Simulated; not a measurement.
# Ba2Ti2O6, r2SCAN +U: a self-consistent calculation at fixed positions

Program: an electronic-structure code (development build), plane waves with its own PAW datasets. The cell matches entry 9014074 of the Crystallography Open Database, at 1.023 times its volume per atom.

## Input

Lengths are in Å, energies in eV and positions fractional. Keys for the starting density, mixing and convergence are left out.

```yaml
crystal:
  lattice:
    - [4.03475876, 0.0, 0.0]
    - [0.02041411, 8.06949736, 0.0]
    - [0.01020705, 0.0101869, 4.03472853]
  atoms:
    - { symbol: Ba, position: [0.0, 0.0, 0.0] }
    - { symbol: Ba, position: [0.0, 0.5, 0.0] }
    - { symbol: Ti, position: [0.487, 0.2435, 0.487] }
    - { symbol: Ti, position: [0.487, 0.7435, 0.487] }
    - { symbol: O, position: [0.5092, 0.2546, 0.0189] }
    - { symbol: O, position: [0.5092, 0.7546, 0.0189] }
    - { symbol: O, position: [0.0189, 0.2546, 0.5092] }
    - { symbol: O, position: [0.0189, 0.7546, 0.5092] }
    - { symbol: O, position: [0.5092, 0.00945, 0.5092] }
    - { symbol: O, position: [0.5092, 0.50945, 0.5092] }
kpoints:
  mp_grid: { grid: [5, 3, 5], shift: [0.0, 0.0, 0.0] }
magnetization:
  spin_polarized: true
scf:
  occupations: { method: fermi_dirac }
hamiltonian:
  pseudopotentials: { kind: paw }
  xc: r2scan
  hubbard:
    projectors: all-electron-ortho-atomic
    sites: [{ species: Ti, l: d, u_eff: 3.27 }]
basis:
  ecutwfc: 500
```

## Result

- Free energy: -20362.0530 eV per cell, -2036.2053 eV per atom (its zero depends on the PAW datasets)
- Energy extrapolated to zero smearing: -20362.0530 eV per cell
- Valence electrons: 80
- k-points at the start of the run: 24
- Spin: collinear, with every site's spin moment under 0.01 μB

Electrons near each atom are the smooth valence density's integral over a sphere (radii in Å: Ba 1.40, Ti 1.40, O 0.95). The spheres may overlap, only waves up to 11 Å⁻¹ are summed, and the values aren't ionic charges.

| Atom | Electrons |
|---|---|
| Ba 1 | 7.43 |
| Ba 2 | 7.43 |
| Ti 3 | 11.66 |
| Ti 4 | 11.66 |
| O 5 | 5.76 |
| O 6 | 5.76 |
| O 7 | 5.76 |
| O 8 | 5.76 |
| O 9 | 5.76 |
| O 10 | 5.76 |

Long-wave Fourier components of the smooth valence density, as its integral over the cell times exp(-iG·r), in electrons:

| h k l | d, Å | Re | Im |
|---|---|---|---|
| 0 2 0 | 4.035 | -17.0 | -1.48 |
| 0 0 1 | 4.035 | -17.0 | -1.48 |
| 1 0 0 | 4.035 | -17.0 | -1.48 |
| 0 2 1 | 2.857 | 11.0 | 4.41 |
| 1 2 0 | 2.857 | 11.0 | 4.41 |
| 1 0 1 | 2.857 | 11.0 | 4.41 |
| 0 2 -1 | 2.849 | 11.0 | 0.00 |
| 1 -2 0 | 2.849 | 11.0 | 0.00 |
| 1 0 -1 | 2.849 | 11.0 | 0.00 |
| 1 2 1 | 2.335 | 14.3 | -8.06 |
| 1 2 -1 | 2.328 | 14.4 | -2.69 |
| 1 -2 -1 | 2.328 | 14.4 | 2.69 |
| 1 -2 1 | 2.328 | 14.4 | -2.69 |
| 0 4 0 | 2.017 | 29.7 | -1.38 |

This state isn't known to be the ground state.
